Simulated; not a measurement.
# Ge8Mo4, PBE: a self-consistent calculation at fixed positions

Program: an electronic-structure code (development build), plane waves with its own PAW datasets. The cell is strained, with displaced atoms. It was generated, and needn't be a real material.

## Input

Lengths are in Å, energies in eV and positions fractional. Keys for the starting density, mixing and convergence are left out.

```yaml
crystal:
  lattice:
    - [6.281466, -0.024302, 0.008169]
    - [-0.013222, 3.433457, -0.011988]
    - [0.011053, -0.029812, 8.493336]
  atoms:
    - { symbol: Ge, position: [0.860359, 0.253873, 0.024497] }
    - { symbol: Ge, position: [0.654049, 0.742228, 0.534577] }
    - { symbol: Ge, position: [0.371535, 0.268674, 0.461354] }
    - { symbol: Ge, position: [0.131049, 0.777226, 0.95492] }
    - { symbol: Mo, position: [0.244584, 0.249724, 0.177668] }
    - { symbol: Mo, position: [0.252577, 0.762865, 0.662811] }
    - { symbol: Mo, position: [0.759735, 0.299928, 0.331322] }
    - { symbol: Mo, position: [0.74196, 0.755519, 0.820538] }
    - { symbol: Ge, position: [0.951765, 0.24413, 0.644532] }
    - { symbol: Ge, position: [0.573413, 0.761233, 0.13596] }
    - { symbol: Ge, position: [0.430282, 0.21192, 0.875274] }
    - { symbol: Ge, position: [0.076139, 0.760514, 0.380285] }
kpoints:
  mp_grid: { grid: [3, 5, 2], shift: [0.5, 0.0, 0.0] }
magnetization:
  spin_polarized: false
scf:
  occupations: { method: fermi_dirac }
  lower_state_search: "off"
hamiltonian:
  pseudopotentials: { kind: paw }
  xc: pbe
basis:
  ecutwfc: 420
```

## Result

- Free energy: -54184.7066 eV per cell, -4515.3922 eV per atom (its zero depends on the PAW datasets)
- Energy extrapolated to zero smearing: -54184.6824 eV per cell
- Valence electrons: 168
- k-points at the start of the run: 16
- Spin: not polarised

Electrons near each atom are the smooth valence density's integral over a sphere (radii in Å: Ge 1.40, Mo 1.40). The spheres may overlap, only waves up to 11 Å⁻¹ are summed, and the values aren't ionic charges.

| Atom | Electrons |
|---|---|
| Ge 1 | 13.46 |
| Ge 2 | 13.50 |
| Ge 3 | 13.52 |
| Ge 4 | 13.41 |
| Mo 5 | 12.82 |
| Mo 6 | 13.01 |
| Mo 7 | 12.90 |
| Mo 8 | 12.99 |
| Ge 9 | 13.26 |
| Ge 10 | 13.15 |
| Ge 11 | 13.20 |
| Ge 12 | 13.30 |

Long-wave Fourier components of the smooth valence density, as its integral over the cell times exp(-iG·r), in electrons:

| h k l | d, Å | Re | Im |
|---|---|---|---|
| 0 0 1 | 8.493 | -1.58 | 1.90 |
| 1 0 0 | 6.281 | 1.62 | -0.08 |
| 1 0 1 | 5.056 | 0.03 | 3.61 |
| 1 0 -1 | 5.044 | 0.38 | -0.78 |
| 0 0 2 | 4.247 | 14.5 | 3.08 |
| 1 0 2 | 3.522 | 0.92 | 0.16 |
| 1 0 -2 | 3.514 | -1.12 | -0.42 |
| 0 1 0 | 3.433 | 2.36 | 0.61 |
| 0 1 -1 | 3.191 | 14.0 | -7.27 |
| 0 1 1 | 3.175 | -2.87 | 2.20 |
| 2 0 0 | 3.141 | -12.7 | -2.37 |
| 1 -1 0 | 3.022 | 1.88 | -4.12 |
| 1 1 0 | 3.003 | -1.75 | -5.14 |
| 2 0 1 | 2.948 | -9.75 | 2.91 |

This state isn't known to be the ground state.
